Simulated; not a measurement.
# Sm4As4Te4C, PBE: a self-consistent calculation at fixed positions

Program: an electronic-structure code (development build), plane waves with its own PAW datasets. The cell is a crystal's, with a point defect. It was generated, and needn't be a real material.

## Input

Lengths are in Å, energies in eV and positions fractional. Keys for the starting density, mixing and convergence are left out.

```yaml
crystal:
  lattice:
    - [7.91019, 0.003242, -0.013857]
    - [0.001737, 4.231591, -0.00489]
    - [-0.018173, -0.011968, 10.402659]
  atoms:
    - { symbol: Sm, position: [0.239641, 0.243389, 0.324907] }
    - { symbol: Sm, position: [0.270712, 0.707173, 0.830912] }
    - { symbol: Sm, position: [0.758822, 0.236789, 0.167134] }
    - { symbol: Sm, position: [0.766774, 0.753163, 0.634518] }
    - { symbol: As, position: [0.118099, 0.232687, 0.050008] }
    - { symbol: As, position: [0.407957, 0.717617, 0.53312] }
    - { symbol: As, position: [0.59715, 0.244486, 0.47782] }
    - { symbol: As, position: [0.901663, 0.753788, 0.966312] }
    - { symbol: Te, position: [0.078919, 0.247617, 0.65479] }
    - { symbol: Te, position: [0.408559, 0.747211, 0.150948] }
    - { symbol: Te, position: [0.612066, 0.295838, 0.857374] }
    - { symbol: Te, position: [0.902852, 0.705694, 0.373359] }
    - { symbol: C, position: [0.604261, 0.769459, 0.952505] }
kpoints:
  mp_grid: { grid: [3, 4, 2], shift: [0.0, 0.5, 0.5] }
magnetization:
  spin_polarized: false
scf:
  occupations: { method: fermi_dirac }
  lower_state_search: "off"
hamiltonian:
  pseudopotentials: { kind: paw }
  xc: pbe
basis:
  ecutwfc: 420
```

## Result

- Free energy: -80563.3659 eV per cell, -6197.1820 eV per atom (its zero depends on the PAW datasets)
- Energy extrapolated to zero smearing: -80561.7354 eV per cell
- Valence electrons: 192
- k-points at the start of the run: 12
- Spin: not polarised

Electrons near each atom are the smooth valence density's integral over a sphere (radii in Å: Sm 1.40, As 1.40, Te 1.40, C 1.06). The spheres may overlap, only waves up to 11 Å⁻¹ are summed, and the values aren't ionic charges.

| Atom | Electrons |
|---|---|
| Sm 1 | 13.65 |
| Sm 2 | 13.62 |
| Sm 3 | 13.63 |
| Sm 4 | 13.72 |
| As 5 | 13.86 |
| As 6 | 13.92 |
| As 7 | 13.97 |
| As 8 | 13.86 |
| Te 9 | 14.15 |
| Te 10 | 14.12 |
| Te 11 | 14.15 |
| Te 12 | 14.19 |
| C 13 | 3.41 |

Long-wave Fourier components of the smooth valence density, as its integral over the cell times exp(-iG·r), in electrons:

| h k l | d, Å | Re | Im |
|---|---|---|---|
| 0 0 1 | 10.403 | 0.17 | -0.18 |
| 1 0 0 | 7.910 | -1.48 | 4.22 |
| 1 0 -1 | 6.307 | 12.6 | -1.69 |
| 1 0 1 | 6.286 | 6.36 | -3.78 |
| 0 0 2 | 5.201 | 15.2 | -3.40 |
| 1 0 -2 | 4.353 | -4.09 | 12.9 |
| 1 0 2 | 4.339 | -3.09 | 6.93 |
| 0 1 0 | 4.232 | -8.17 | 2.50 |
| 2 0 0 | 3.955 | -11.2 | 1.59 |
| 0 1 -1 | 3.923 | 13.9 | 3.70 |
| 0 1 1 | 3.917 | -9.09 | -4.87 |
| 1 1 0 | 3.732 | 0.85 | -4.35 |
| 1 -1 0 | 3.730 | 5.37 | 5.65 |
| 2 0 -1 | 3.701 | -23.0 | -7.17 |

This state isn't known to be the ground state.
